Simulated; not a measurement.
# AlLi6Cs2, a composed functional: a self-consistent calculation at fixed positions

Program: an electronic-structure code (development build), plane waves with its own PAW datasets. The cell is a known structure type with other elements put in, at an estimated volume. It was generated, and needn't be a real material.

## Input

Lengths are in Å, energies in eV and positions fractional. Keys for the starting density, mixing and convergence are left out.

```yaml
crystal:
  lattice:
    - [0.0, 4.492995, 4.492995]
    - [4.492995, 0.0, 4.492995]
    - [4.492995, 4.492995, 0.0]
  atoms:
    - { symbol: Al, position: [0.0, 0.0, 0.0] }
    - { symbol: Li, position: [0.76322, 0.23678, 0.23678] }
    - { symbol: Li, position: [0.23678, 0.76322, 0.23678] }
    - { symbol: Li, position: [0.23678, 0.76322, 0.76322] }
    - { symbol: Li, position: [0.76322, 0.23678, 0.76322] }
    - { symbol: Li, position: [0.23678, 0.23678, 0.76322] }
    - { symbol: Li, position: [0.76322, 0.76322, 0.23678] }
    - { symbol: Cs, position: [0.25, 0.25, 0.25] }
    - { symbol: Cs, position: [0.75, 0.75, 0.75] }
kpoints:
  mp_grid: { grid: [2, 2, 2], shift: [0, 0, 0] }
magnetization:
  spin_polarized: false
scf:
  occupations: { method: fermi_dirac, width: 0.0295 }
hamiltonian:
  pseudopotentials: { kind: paw }
  xc:
    exchange: hjs_pbesol
    correlation: pbesol
    exx: { coeff: 0.161, omega: 0.227 }
basis:
  ecutwfc: 420
```

## Result

The hybrid ran on the mesh above. Its free energy and density were then corrected to a 4×4×4 mesh, by adding the change that a PBEsol run showed between the two meshes.

- Free energy: -12948.2215 eV per cell, -1438.6913 eV per atom (its zero depends on the PAW datasets)
- Valence electrons: 39
- k-points at the start of the run: 3
- Spin: not polarised

Electrons near each atom are the smooth valence density's integral over a sphere (radii in Å: Al 1.40, Li 1.40, Cs 1.40). The spheres may overlap, only waves up to 11 Å⁻¹ are summed, and the values aren't ionic charges.

| Atom | Electrons |
|---|---|
| Al 1 | 2.60 |
| Li 2 | 2.89 |
| Li 3 | 2.89 |
| Li 4 | 2.89 |
| Li 5 | 2.89 |
| Li 6 | 2.89 |
| Li 7 | 2.89 |
| Cs 8 | 6.75 |
| Cs 9 | 6.75 |

Long-wave Fourier components of the smooth valence density, as its integral over the cell times exp(-iG·r), in electrons:

| h k l | d, Å | Re | Im |
|---|---|---|---|
| 0 0 1 | 5.188 | 3.28 | 0.00 |
| 0 1 0 | 5.188 | 3.28 | 0.00 |
| 1 0 0 | 5.188 | 3.28 | 0.00 |
| 1 1 1 | 5.188 | 3.28 | 0.00 |
| 0 1 1 | 4.493 | -4.03 | 0.00 |
| 1 0 1 | 4.493 | -4.03 | 0.00 |
| 1 1 0 | 4.493 | -4.03 | 0.00 |
| 1 1 2 | 3.177 | 3.79 | 0.00 |
| 1 2 1 | 3.177 | 3.79 | 0.00 |
| 1 -1 0 | 3.177 | 3.79 | 0.00 |
| 2 1 1 | 3.177 | 3.79 | 0.00 |
| 0 1 -1 | 3.177 | 3.79 | 0.00 |
| 1 0 -1 | 3.177 | 3.79 | 0.00 |
| 0 1 2 | 2.709 | -0.21 | 0.00 |

This state isn't known to be the ground state.
